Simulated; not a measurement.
# Cu4BaAs2, PBE +U: a self-consistent calculation at fixed positions

Program: an electronic-structure code (development build), plane waves with its own PAW datasets. The cell matches entry 1521018 of the Crystallography Open Database, at 0.986 times its volume per atom.

## Input

Lengths are in Å, energies in eV and positions fractional. Keys for the starting density, mixing and convergence are left out.

```yaml
crystal:
  lattice:
    - [2.107068, 3.649547, 0.0]
    - [-2.107068, 3.649547, 0.0]
    - [0.0, -2.433032, 8.120055]
  atoms:
    - { symbol: Cu, position: [0.1438, 0.1438, 0.4314], spin: 1, spin_axis: [-0.77199, 0.6289, 0.09231] }
    - { symbol: Cu, position: [0.8562, 0.8562, 0.5686], spin: 1, spin_axis: [0.72534, -0.00604, 0.68837] }
    - { symbol: Cu, position: [0.4423, 0.4423, 0.3269], spin: 1, spin_axis: [0.29387, -0.78909, 0.53941] }
    - { symbol: Cu, position: [0.5577, 0.5577, 0.6731], spin: 1, spin_axis: [0.48448, -0.44311, -0.75427] }
    - { symbol: Ba, position: [0.0, 0.0, 0.0] }
    - { symbol: As, position: [0.2436, 0.2436, 0.7308] }
    - { symbol: As, position: [0.7564, 0.7564, 0.2692] }
kpoints:
  mp_grid: { grid: [5, 5, 3], shift: [0.5, 0.5, 0.0] }
magnetization:
  noncollinear: true
  spin_orbit: false
scf:
  occupations: { method: fermi_dirac }
hamiltonian:
  pseudopotentials: { kind: paw }
  xc: pbe
  hubbard:
    sites: [{ species: Cu, l: d, u_eff: 1.93 }]
    projectors: all-electron-ortho-atomic
basis:
  ecutwfc: 420
```

## Result

- Free energy: -42164.1798 eV per cell, -6023.4543 eV per atom (its zero depends on the PAW datasets)
- Energy extrapolated to zero smearing: -42164.1612 eV per cell
- Valence electrons: 116
- k-points at the start of the run: 75
- Spin: spinor wavefunctions, with every site's spin moment under 0.01 μB

Electrons near each atom are the smooth valence density's integral over a sphere (radii in Å: Cu 1.40, Ba 1.40, As 1.40). The spheres may overlap, only waves up to 11 Å⁻¹ are summed, and the values aren't ionic charges.

| Atom | Electrons |
|---|---|
| Cu 1 | 18.70 |
| Cu 2 | 18.70 |
| Cu 3 | 18.73 |
| Cu 4 | 18.73 |
| Ba 5 | 7.41 |
| As 6 | 14.29 |
| As 7 | 14.29 |

Eigenvalues of the Hubbard occupation matrices (spin and orbital together):

- Cu 1 3d: 0.97 0.97 0.98 0.98 0.99 0.99 0.99 0.99 0.99 0.99
- Cu 2 3d: 0.97 0.97 0.98 0.98 0.99 0.99 0.99 0.99 0.99 0.99
- Cu 3 3d: 0.97 0.97 0.97 0.97 0.98 0.98 0.99 0.99 0.99 0.99
- Cu 4 3d: 0.97 0.97 0.97 0.97 0.98 0.98 0.99 0.99 0.99 0.99

Long-wave Fourier components of the smooth valence density, as its integral over the cell times exp(-iG·r), in electrons:

| h k l | d, Å | Re | Im |
|---|---|---|---|
| 0 0 1 | 8.120 | -45.0 | 0.00 |
| 0 0 2 | 4.060 | -15.2 | 0.00 |
| 0 1 0 | 3.609 | -4.42 | 0.00 |
| 1 0 0 | 3.609 | -4.42 | 0.00 |
| 1 1 -1 | 3.609 | -4.42 | 0.00 |
| 0 1 -1 | 3.496 | -1.67 | 0.00 |
| 1 0 -1 | 3.496 | -1.67 | 0.00 |
| 1 1 0 | 3.496 | -1.66 | 0.00 |
| 0 1 1 | 3.131 | 1.26 | 0.00 |
| 1 0 1 | 3.131 | 1.26 | 0.00 |
| 1 1 -2 | 3.131 | 1.24 | 0.00 |
| 0 1 -2 | 2.921 | 8.46 | 0.00 |
| 1 0 -2 | 2.921 | 8.46 | 0.00 |
| 1 1 1 | 2.921 | 8.46 | 0.00 |

This state isn't known to be the ground state.
